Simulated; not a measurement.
# I2C4Sr2Bi2, PBE: a self-consistent calculation at fixed positions

Program: an electronic-structure code (development build), plane waves with its own PAW datasets. The cell is a known structure type with other elements put in, at an estimated volume. It was generated, and needn't be a real material.

## Input

Lengths are in Å, energies in eV and positions fractional. Keys for the starting density, mixing and convergence are left out.

```yaml
crystal:
  lattice:
    - [5.851271, 0.0, 0.0]
    - [2.925635, -6.742966, 0.0]
    - [0.0, 0.0, -5.715758]
  atoms:
    - { symbol: I, position: [0.7445, 0.511, 0.75] }
    - { symbol: I, position: [0.2555, 0.489, 0.25] }
    - { symbol: C, position: [0.247, 0.0, 0.0] }
    - { symbol: C, position: [0.753, 0.0, 0.5] }
    - { symbol: C, position: [0.753, 0.0, 0.0] }
    - { symbol: C, position: [0.247, 0.0, 0.5] }
    - { symbol: Sr, position: [0.405, 0.19, 0.75] }
    - { symbol: Sr, position: [0.595, 0.81, 0.25] }
    - { symbol: Bi, position: [0.0739, 0.8522, 0.75] }
    - { symbol: Bi, position: [0.9261, 0.1478, 0.25] }
kpoints:
  mp_grid: { grid: [4, 3, 3], shift: [0.5, 0.5, 0.0] }
magnetization:
  spin_polarized: false
scf:
  occupations: { method: gaussian, width: 0.0154 }
  lower_state_search: "off"
hamiltonian:
  pseudopotentials: { kind: paw }
  xc: pbe
basis:
  ecutwfc: 420
```

## Result

- Free energy: -47899.2163 eV per cell, -4789.9216 eV per atom (its zero depends on the PAW datasets)
- Energy extrapolated to zero smearing: -47899.2163 eV per cell
- Valence electrons: 100
- k-points at the start of the run: 12
- Spin: not polarised

Electrons near each atom are the smooth valence density's integral over a sphere (radii in Å: I 1.40, C 1.06, Sr 1.40, Bi 1.40). The spheres may overlap, only waves up to 11 Å⁻¹ are summed, and the values aren't ionic charges.

| Atom | Electrons |
|---|---|
| I 1 | 15.13 |
| I 2 | 15.13 |
| C 3 | 3.54 |
| C 4 | 3.54 |
| C 5 | 3.54 |
| C 6 | 3.54 |
| Sr 7 | 8.30 |
| Sr 8 | 8.30 |
| Bi 9 | 13.00 |
| Bi 10 | 13.00 |

Long-wave Fourier components of the smooth valence density, as its integral over the cell times exp(-iG·r), in electrons:

| h k l | d, Å | Re | Im |
|---|---|---|---|
| 0 1 0 | 6.743 | 5.81 | 0.00 |
| 1 0 0 | 5.368 | 7.98 | 0.00 |
| 1 1 0 | 5.368 | 7.98 | 0.00 |
| 0 1 1 | 4.360 | -6.52 | 0.00 |
| 0 1 -1 | 4.360 | 6.52 | 0.00 |
| 1 0 1 | 3.913 | -8.95 | 0.00 |
| 1 0 -1 | 3.913 | 8.95 | 0.00 |
| 1 1 1 | 3.913 | 8.95 | 0.00 |
| 1 1 -1 | 3.913 | -8.95 | 0.00 |
| 1 2 0 | 3.565 | 8.14 | 0.00 |
| 1 -1 0 | 3.565 | 8.14 | 0.00 |
| 0 2 0 | 3.372 | 19.8 | 0.00 |
| 1 2 1 | 3.025 | -45.2 | 0.00 |
| 1 2 -1 | 3.025 | 45.2 | 0.00 |

This state isn't known to be the ground state.
